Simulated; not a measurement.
# Au2Se6Cs2, r2SCAN: a self-consistent calculation at fixed positions

Program: an electronic-structure code (development build), plane waves with its own PAW datasets. The cell is a slab in vacuum. It was generated, and needn't be a real material.

## Input

Lengths are in Å, energies in eV and positions fractional. Keys for the starting density, mixing and convergence are left out.

```yaml
crystal:
  lattice:
    - [6.44936, 0.0, 0.0]
    - [-3.517316, 6.760189, 0.0]
    - [0.0, 0.0, 18.342892]
  atoms:
    - { symbol: Au, position: [0.799513, 0.840544, 0.33504] }
    - { symbol: Au, position: [0.797817, 0.191562, 0.150383] }
    - { symbol: Se, position: [0.223598, 0.687268, 0.360803] }
    - { symbol: Se, position: [0.308934, 0.408645, 0.152358] }
    - { symbol: Se, position: [0.642827, 0.823786, 0.048292] }
    - { symbol: Se, position: [0.490423, 0.869653, 0.2742] }
    - { symbol: Se, position: [0.510232, 0.209135, 0.084939] }
    - { symbol: Se, position: [0.065311, 0.187668, 0.238971] }
    - { symbol: Cs, position: [0.026818, 0.708566, 0.169369] }
    - { symbol: Cs, position: [0.552964, 0.343505, 0.33321] }
kpoints:
  mp_grid: { grid: [3, 3, 1], shift: [0.0, 0.0, 0.0] }
magnetization:
  spin_polarized: false
scf:
  occupations: { method: fermi_dirac }
  lower_state_search: "off"
hamiltonian:
  pseudopotentials: { kind: paw }
  xc: r2scan
basis:
  ecutwfc: 500
```

## Result

- Free energy: -70567.9489 eV per cell, -7056.7949 eV per atom (its zero depends on the PAW datasets)
- Energy extrapolated to zero smearing: -70567.7827 eV per cell
- Valence electrons: 152
- k-points at the start of the run: 5
- Spin: not polarised

Electrons near each atom are the smooth valence density's integral over a sphere (radii in Å: Au 1.40, Se 1.40, Cs 1.40). The spheres may overlap, only waves up to 11 Å⁻¹ are summed, and the values aren't ionic charges.

| Atom | Electrons |
|---|---|
| Au 1 | 17.77 |
| Au 2 | 18.01 |
| Se 3 | 14.95 |
| Se 4 | 14.89 |
| Se 5 | 14.63 |
| Se 6 | 15.12 |
| Se 7 | 14.98 |
| Se 8 | 15.17 |
| Cs 9 | 6.69 |
| Cs 10 | 6.68 |

Long-wave Fourier components of the smooth valence density, as the integral over the cell of the density times exp(-iG·r), in electrons:

| h k l | d, Å | Re | Im |
|---|---|---|---|
| 0 0 1 | 18.343 | 27.8 | -116 |
| 0 0 2 | 9.171 | -39.8 | -20.1 |
| 0 1 0 | 6.760 | 17.8 | 1.35 |
| 0 1 1 | 6.343 | 2.91 | -38.8 |
| 0 1 -1 | 6.343 | 6.66 | -13.0 |
| 0 0 3 | 6.114 | 11.4 | -14.9 |
| 1 -1 0 | 5.917 | 0.93 | 33.3 |
| 1 0 0 | 5.721 | -16.7 | 10.6 |
| 1 -1 1 | 5.631 | 29.2 | 6.13 |
| 1 -1 -1 | 5.631 | -25.3 | 7.22 |
| 1 0 1 | 5.462 | -13.0 | 16.8 |
| 1 0 -1 | 5.462 | -18.4 | 7.58 |
| 0 1 2 | 5.442 | -52.3 | 6.50 |
| 0 1 -2 | 5.442 | 40.3 | 3.12 |

This state isn't known to be the ground state.
